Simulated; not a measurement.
# MgTl, r2SCAN with spin-orbit coupling: a self-consistent calculation at fixed positions

Program: an electronic-structure code (development build), plane waves with its own PAW datasets. The cell is a known structure type with other elements put in, then strained and with its atoms displaced. It was generated, and needn't be a real material.

## Input

Lengths are in Å, energies in eV and positions fractional. Keys for the starting density, mixing and convergence are left out.

```yaml
crystal:
  lattice:
    - [-0.063198, 3.169153, 3.120728]
    - [3.36062, -0.044273, 3.101802]
    - [3.278804, 3.068411, 0.037544]
  atoms:
    - { symbol: Mg, position: [0.737799, 0.756634, 0.722367] }
    - { symbol: Tl, position: [0.983362, 0.062418, 0.040271] }
kpoints:
  mp_grid: { grid: [5, 5, 5], shift: [0.5, 0.5, 0.5] }
magnetization:
  noncollinear: true
  spin_orbit: true
scf:
  occupations: { method: fermi_dirac }
hamiltonian:
  pseudopotentials: { kind: paw_fr }
  xc: r2scan
basis:
  ecutwfc: 500
```

## Result

- Free energy: -13350.8241 eV per cell, -6675.4120 eV per atom (its zero depends on the PAW datasets)
- Energy extrapolated to zero smearing: -13350.8039 eV per cell
- Valence electrons: 23
- k-points at the start of the run: 63
- Spin: spinor wavefunctions, with every site's spin moment under 0.01 μB

Electrons near each atom are the smooth valence density's integral over a sphere (radii in Å: Mg 1.40, Tl 1.40). The spheres may overlap, only waves up to 11 Å⁻¹ are summed, and the values aren't ionic charges.

| Atom | Electrons |
|---|---|
| Mg 1 | 9.01 |
| Tl 2 | 11.44 |

Long-wave Fourier components of the smooth valence density, as its integral over the cell times exp(-iG·r), in electrons:

| h k l | d, Å | Re | Im |
|---|---|---|---|
| 1 0 0 | 3.751 | 7.86 | 8.56 |
| 0 1 0 | 3.718 | 8.07 | 4.41 |
| 1 1 1 | 3.659 | 8.75 | -11.8 |
| 0 0 1 | 3.599 | 6.59 | 5.36 |
| 0 1 1 | 3.349 | -1.17 | -5.62 |
| 1 0 1 | 3.138 | 0.17 | -2.85 |
| 1 1 0 | 3.092 | -0.32 | -2.24 |
| 1 -1 0 | 2.343 | 10.6 | 3.10 |
| 1 2 1 | 2.279 | 8.99 | -2.80 |
| 1 0 -1 | 2.264 | 10.5 | 1.06 |
| 1 1 2 | 2.240 | 8.97 | -1.02 |
| 2 1 1 | 2.223 | 10.1 | -0.21 |
| 0 1 -1 | 2.183 | 10.2 | -1.89 |
| 1 -1 -1 | 2.017 | 2.38 | -3.14 |

This state isn't known to be the ground state.
